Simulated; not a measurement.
# F6AlBr, PBEsol with spin-orbit coupling: a self-consistent calculation at fixed positions

Program: an electronic-structure code (development build), plane waves with its own PAW datasets. The cell is a known structure type with other elements put in, at an estimated volume. It was generated, and needn't be a real material.

## Input

Lengths are in Å, energies in eV and positions fractional. Keys for the starting density, mixing and convergence are left out.

```yaml
crystal:
  lattice:
    - [4.828801, 0.0, 0.0]
    - [-0.546716, 4.797751, 0.0]
    - [-0.546716, -0.612556, 4.758489]
  atoms:
    - { symbol: F, position: [0.0778, 0.8089, 0.7042] }
    - { symbol: F, position: [0.7042, 0.0778, 0.8089] }
    - { symbol: F, position: [0.8089, 0.7042, 0.0778] }
    - { symbol: F, position: [0.9222, 0.1911, 0.2958] }
    - { symbol: F, position: [0.2958, 0.9222, 0.1911] }
    - { symbol: F, position: [0.1911, 0.2958, 0.9222] }
    - { symbol: Al, position: [0.5, 0.5, 0.5] }
    - { symbol: Br, position: [0.0, 0.0, 0.0] }
kpoints:
  mp_grid: { grid: [4, 4, 4], shift: [0.0, 0.0, 0.0] }
magnetization:
  noncollinear: true
  spin_orbit: true
scf:
  occupations: { method: gaussian, width: 0.0502 }
hamiltonian:
  pseudopotentials: { kind: paw_fr }
  xc: pbesol
basis:
  ecutwfc: 420
```

## Result

- Free energy: -8052.8844 eV per cell, -1006.6106 eV per atom (its zero depends on the PAW datasets)
- Energy extrapolated to zero smearing: -8052.8844 eV per cell
- Valence electrons: 52
- k-points at the start of the run: 14
- Spin: spinor wavefunctions, with every site's spin moment under 0.01 μB

Electrons near each atom are the smooth valence density's integral over a sphere (radii in Å: F 0.96, Al 1.40, Br 1.40). The spheres may overlap, only waves up to 11 Å⁻¹ are summed, and the values aren't ionic charges.

| Atom | Electrons |
|---|---|
| F 1 | 6.80 |
| F 2 | 6.80 |
| F 3 | 6.80 |
| F 4 | 6.80 |
| F 5 | 6.80 |
| F 6 | 6.80 |
| Al 7 | 1.45 |
| Br 8 | 10.03 |

Long-wave Fourier components of the smooth valence density, as its integral over the cell times exp(-iG·r), in electrons:

| h k l | d, Å | Re | Im |
|---|---|---|---|
| 0 1 0 | 4.758 | 15.2 | 0.00 |
| 0 0 1 | 4.758 | 15.2 | 0.00 |
| 1 0 0 | 4.758 | 15.2 | 0.00 |
| 0 1 -1 | 3.603 | 3.62 | 0.00 |
| 1 -1 0 | 3.603 | 3.62 | 0.00 |
| 1 0 -1 | 3.603 | 3.62 | 0.00 |
| 0 1 1 | 3.169 | 2.70 | 0.00 |
| 1 0 1 | 3.169 | 2.70 | 0.00 |
| 1 1 0 | 3.169 | 2.70 | 0.00 |
| 1 1 -1 | 2.872 | 6.86 | 0.00 |
| 1 -1 1 | 2.872 | 6.86 | 0.00 |
| 1 -1 -1 | 2.872 | 6.86 | 0.00 |
| 1 1 1 | 2.452 | -22.8 | 0.00 |
| 0 2 0 | 2.379 | -8.00 | 0.00 |

This state isn't known to be the ground state.
